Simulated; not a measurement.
# PH7N, PBE: a self-consistent calculation at fixed positions

Program: an electronic-structure code (development build), plane waves with its own PAW datasets. The system is an isolated atom, molecule or cluster in a periodic box.

## Input

Lengths are in Å, energies in eV and positions fractional. Keys for the starting density, mixing and convergence are left out.

```yaml
crystal:
  lattice:
    - [15.034139, 0.0, 0.0]
    - [0.0, 14.621238, 0.0]
    - [0.0, 0.0, 14.494021]
  atoms:
    - { symbol: P, position: [0.465847561, 0.492673772, 0.517972965] }
    - { symbol: H, position: [0.489989586, 0.539573212, 0.587913762] }
    - { symbol: H, position: [0.413972425, 0.529122101, 0.455582167] }
    - { symbol: H, position: [0.493361834, 0.408500747, 0.503750403] }
    - { symbol: H, position: [0.397281597, 0.460231144, 0.560136488] }
    - { symbol: "N", position: [0.552559814, 0.53100955, 0.461083726] }
    - { symbol: H, position: [0.537451419, 0.591499253, 0.428623027] }
    - { symbol: H, position: [0.602718403, 0.541174087, 0.505893728] }
    - { symbol: H, position: [0.573545245, 0.48435676, 0.412086238] }
kpoints:
  mp_grid: { grid: [1, 1, 1], shift: [0.0, 0.0, 0.0] }
magnetization:
  spin_polarized: false
scf:
  occupations: { method: gaussian, width: 0.0321 }
  lower_state_search: "off"
hamiltonian:
  pseudopotentials: { kind: paw }
  xc: pbe
total_charge: 1
basis:
  ecutwfc: 420
```

## Result

- Free energy: -1243.8505 eV per cell, -138.2056 eV per atom (its zero depends on the PAW datasets)
- Energy extrapolated to zero smearing: -1243.8505 eV per cell
- Valence electrons: 16
- k-points at the start of the run: 1
- Spin: not polarised

Electrons near each atom are the smooth valence density's integral over a sphere (radii in Å: P 1.39, H 0.66, N 1.02). The spheres may overlap, only waves up to 11 Å⁻¹ are summed, and the values aren't ionic charges.

| Atom | Electrons |
|---|---|
| P 1 | 6.92 |
| H 2 | 0.88 |
| H 3 | 0.85 |
| H 4 | 0.85 |
| H 5 | 0.91 |
| N 6 | 5.76 |
| H 7 | 0.92 |
| H 8 | 0.96 |
| H 9 | 0.91 |

Long-wave Fourier components of the smooth valence density, as its integral over the cell times exp(-iG·r), in electrons:

| h k l | d, Å | Re | Im |
|---|---|---|---|
| 1 0 0 | 15.034 | -14.7 | 0.42 |
| 0 1 0 | 14.621 | -15.2 | 0.92 |
| 0 0 1 | 14.494 | -15.0 | -0.76 |
| 1 1 0 | 10.482 | 13.3 | -1.24 |
| 1 -1 0 | 10.482 | 14.5 | 0.46 |
| 1 0 1 | 10.434 | 14.7 | 0.30 |
| 1 0 -1 | 10.434 | 12.9 | -1.10 |
| 0 1 1 | 10.293 | 14.7 | -0.12 |
| 0 1 -1 | 10.293 | 13.8 | -1.55 |
| 1 1 1 | 8.493 | -13.7 | 0.50 |
| 1 1 -1 | 8.493 | -11.3 | 1.77 |
| 1 -1 1 | 8.493 | -14.1 | -1.07 |
| 1 -1 -1 | 8.493 | -13.2 | 0.29 |
| 2 0 0 | 7.517 | 11.2 | -0.91 |

This state isn't known to be the ground state.
